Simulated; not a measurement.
# Hg2Os2, PBE with spin-orbit coupling: a self-consistent calculation at fixed positions

Program: an electronic-structure code (development build), plane waves with its own PAW datasets. The cell is a known structure type with other elements put in, at an estimated volume. It was generated, and needn't be a real material.

## Input

Lengths are in Å, energies in eV and positions fractional. Keys for the starting density, mixing and convergence are left out.

```yaml
crystal:
  lattice:
    - [3.80802063, 0.0, 0.0]
    - [-1.90401032, 3.29784376, 0.0]
    - [0.0, 0.0, 5.30815043]
  atoms:
    - { symbol: Hg, position: [0.3333, 0.6667, 0.25] }
    - { symbol: Hg, position: [0.6666, 0.3333, 0.75] }
    - { symbol: Os, position: [0.0, 0.0, 0.0], spin: 2, spin_axis: [0.0, 0.0, 1.0] }
    - { symbol: Os, position: [0.0, 0.0, 0.5], spin: 2, spin_axis: [0.0, 0.0, 1.0] }
kpoints:
  mp_grid: { grid: [6, 6, 4], shift: [0.0, 0.0, 0.0] }
magnetization:
  noncollinear: true
  spin_orbit: true
scf:
  occupations: { method: fermi_dirac, width: 0.0241 }
hamiltonian:
  pseudopotentials: { kind: paw_fr }
  xc: pbe
basis:
  ecutwfc: 420
```

## Result

- Free energy: -50528.2151 eV per cell, -12632.0538 eV per atom (its zero depends on the PAW datasets)
- Energy extrapolated to zero smearing: -50528.2096 eV per cell
- Valence electrons: 72
- k-points at the start of the run: 63
- Spin: spinor wavefunctions
- Total spin moment of the cell: about (0.0, 0.0, 0.4) μB

Electrons near each atom are the smooth valence density's integral over a sphere (radii in Å: Hg 1.40, Os 1.40). The spheres may overlap, only waves up to 11 Å⁻¹ are summed, and the values aren't ionic charges. The spin moments are the program's own, under a smooth weight round each atom that overlaps its neighbours', so an atom can show some of a neighbour's spin and they needn't add up to the total.

| Atom | Electrons | Spin moment (x, y, z), μB |
|---|---|---|
| Hg 1 | 19.21 | 0.00, 0.00, 0.02 |
| Hg 2 | 19.21 | 0.00, 0.00, 0.02 |
| Os 3 | 15.18 | 0.00, 0.00, 0.13 |
| Os 4 | 15.18 | 0.00, 0.00, 0.13 |

Long-wave Fourier components of the smooth valence density, as its integral over the cell times exp(-iG·r), in electrons:

| h k l | d, Å | Re | Im |
|---|---|---|---|
| 0 1 0 | 3.298 | 6.46 | 0.00 |
| 1 -1 0 | 3.298 | 6.45 | 0.00 |
| 1 0 0 | 3.298 | 6.45 | 0.00 |
| 0 1 1 | 2.801 | 20.2 | 0.00 |
| 0 1 -1 | 2.801 | -20.2 | 0.00 |
| 1 0 1 | 2.801 | -20.2 | -0.01 |
| 1 0 -1 | 2.801 | 20.2 | 0.01 |
| 1 -1 1 | 2.801 | 20.2 | 0.01 |
| 1 -1 -1 | 2.801 | -20.2 | -0.01 |
| 0 0 2 | 2.654 | -6.41 | 0.00 |
| 0 1 2 | 2.068 | 18.9 | 0.00 |
| 0 1 -2 | 2.068 | 18.9 | 0.00 |
| 1 -1 2 | 2.068 | 18.9 | 0.00 |
| 1 -1 -2 | 2.068 | 18.9 | 0.00 |

This state isn't known to be the ground state.
